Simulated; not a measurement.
# Si4Sr2, a composed functional: a self-consistent calculation at fixed positions

Program: an electronic-structure code (development build), plane waves with its own PAW datasets. The cell matches entry 1527358 of the Crystallography Open Database, at 0.974 times its volume per atom.

## Input

Lengths are in Å, energies in eV and positions fractional. Keys for the starting density, mixing and convergence are left out.

```yaml
crystal:
  lattice:
    - [-2.19930459, 2.19930459, 6.8536238]
    - [2.19930459, -2.19930459, 6.8536238]
    - [2.19930459, 2.19930459, -6.8536238]
  atoms:
    - { symbol: Si, position: [0.414, 0.414, 0.0] }
    - { symbol: Si, position: [0.164, 0.664, 0.5] }
    - { symbol: Si, position: [0.336, 0.836, 0.5] }
    - { symbol: Si, position: [0.586, 0.586, 0.0] }
    - { symbol: Sr, position: [0.0, 0.0, 0.0] }
    - { symbol: Sr, position: [0.75, 0.25, 0.5] }
kpoints:
  mp_grid: { grid: [4, 4, 6], shift: [0.0, 0.0, 0.0] }
magnetization:
  spin_polarized: false
scf:
  occupations: { method: fermi_dirac }
  lower_state_search: "off"
hamiltonian:
  pseudopotentials: { kind: paw }
  xc: { exchange: b88, correlation: none }
basis:
  ecutwfc: 420
```

## Result

- Free energy: -9507.7443 eV per cell, -1584.6241 eV per atom (its zero depends on the PAW datasets)
- Energy extrapolated to zero smearing: -9507.7195 eV per cell
- Valence electrons: 36
- k-points at the start of the run: 34
- Spin: not polarised

Electrons near each atom are the smooth valence density's integral over a sphere (radii in Å: Si 1.40, Sr 1.40). The spheres may overlap, only waves up to 11 Å⁻¹ are summed, and the values aren't ionic charges.

| Atom | Electrons |
|---|---|
| Si 1 | 3.47 |
| Si 2 | 3.47 |
| Si 3 | 3.47 |
| Si 4 | 3.47 |
| Sr 5 | 8.13 |
| Sr 6 | 8.13 |

Long-wave Fourier components of the smooth valence density, as its integral over the cell times exp(-iG·r), in electrons:

| h k l | d, Å | Re | Im |
|---|---|---|---|
| 1 0 -1 | 4.188 | 2.76 | -2.76 |
| 0 1 0 | 4.188 | 2.76 | -2.76 |
| 0 1 -1 | 4.188 | 2.76 | 2.76 |
| 1 0 0 | 4.188 | 2.76 | 2.76 |
| 2 2 -2 | 3.427 | 7.14 | 0.00 |
| 2 1 -2 | 3.169 | 4.98 | 4.98 |
| 1 2 -2 | 3.169 | 4.98 | -4.98 |
| 1 2 -1 | 3.169 | 4.98 | 4.98 |
| 2 1 -1 | 3.169 | 4.98 | -4.98 |
| 1 1 -2 | 2.832 | 10.3 | 0.00 |
| 2 0 -1 | 2.832 | 10.3 | 0.00 |
| 0 2 -1 | 2.832 | 10.3 | 0.00 |
| 1 1 0 | 2.832 | 10.3 | 0.00 |
| 2 3 -3 | 2.327 | 3.86 | 3.86 |

This state isn't known to be the ground state.
